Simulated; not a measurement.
# Sb4Te4I4, PBE: a self-consistent calculation at fixed positions

Program: an electronic-structure code (development build), plane waves with its own PAW datasets. The cell is strained, with displaced atoms. It was generated, and needn't be a real material.

## Input

Lengths are in Å, energies in eV and positions fractional. Keys for the starting density, mixing and convergence are left out.

```yaml
crystal:
  lattice:
    - [7.327944, -0.002337, 0.022401]
    - [0.40583, 5.837549, 3.86194]
    - [-2.25708, -1.992661, 7.722593]
  atoms:
    - { symbol: Sb, position: [0.733537, 0.505254, 0.301813] }
    - { symbol: Sb, position: [0.695576, 0.524157, 0.840503] }
    - { symbol: Sb, position: [0.218044, 0.484905, 0.165813] }
    - { symbol: Sb, position: [0.246721, 0.452669, 0.692862] }
    - { symbol: Te, position: [0.209155, 0.257641, 0.45754] }
    - { symbol: Te, position: [0.043232, 0.310096, 0.935482] }
    - { symbol: Te, position: [0.938527, 0.758101, 0.05152] }
    - { symbol: Te, position: [0.95526, 0.71895, 0.538365] }
    - { symbol: I, position: [0.648975, 0.224515, 0.088308] }
    - { symbol: I, position: [0.607504, 0.172782, 0.60959] }
    - { symbol: I, position: [0.334922, 0.819661, 0.376647] }
    - { symbol: I, position: [0.399224, 0.790465, 0.913308] }
kpoints:
  mp_grid: { grid: [3, 3, 3], shift: [0.5, 0.5, 0.0] }
magnetization:
  spin_polarized: false
scf:
  occupations: { method: fermi_dirac }
  lower_state_search: "off"
hamiltonian:
  pseudopotentials: { kind: paw }
  xc: pbe
basis:
  ecutwfc: 420
```

## Result

- Free energy: -83905.4854 eV per cell, -6992.1238 eV per atom (its zero depends on the PAW datasets)
- Energy extrapolated to zero smearing: -83905.4559 eV per cell
- Valence electrons: 192
- k-points at the start of the run: 14
- Spin: not polarised

Electrons near each atom are the smooth valence density's integral over a sphere (radii in Å: Sb 1.40, Te 1.40, I 1.40). The spheres may overlap, only waves up to 11 Å⁻¹ are summed, and the values aren't ionic charges.

| Atom | Electrons |
|---|---|
| Sb 1 | 12.86 |
| Sb 2 | 13.10 |
| Sb 3 | 13.41 |
| Sb 4 | 13.23 |
| Te 5 | 14.29 |
| Te 6 | 14.28 |
| Te 7 | 14.19 |
| Te 8 | 14.20 |
| I 9 | 15.18 |
| I 10 | 15.09 |
| I 11 | 15.07 |
| I 12 | 15.10 |

Long-wave Fourier components of the smooth valence density, as its integral over the cell times exp(-iG·r), in electrons:

| h k l | d, Å | Re | Im |
|---|---|---|---|
| 0 0 1 | 7.547 | 7.29 | -0.82 |
| 1 0 0 | 6.976 | 0.41 | -9.24 |
| 0 1 0 | 6.617 | -39.8 | -1.65 |
| 1 0 -1 | 6.123 | 6.24 | 20.2 |
| 0 1 1 | 6.047 | -3.81 | 2.32 |
| 1 1 0 | 5.211 | -9.50 | 9.01 |
| 1 -1 -1 | 4.821 | 2.67 | 10.1 |
| 1 0 1 | 4.492 | 1.43 | 9.90 |
| 1 -1 0 | 4.474 | -21.5 | -8.10 |
| 1 1 1 | 4.353 | 9.01 | -16.5 |
| 0 1 -1 | 4.325 | -14.5 | 3.76 |
| 1 1 -1 | 4.226 | 13.6 | -6.07 |
| 0 1 2 | 3.864 | 2.18 | -0.06 |
| 1 0 -2 | 3.837 | 5.82 | 4.34 |

This state isn't known to be the ground state.
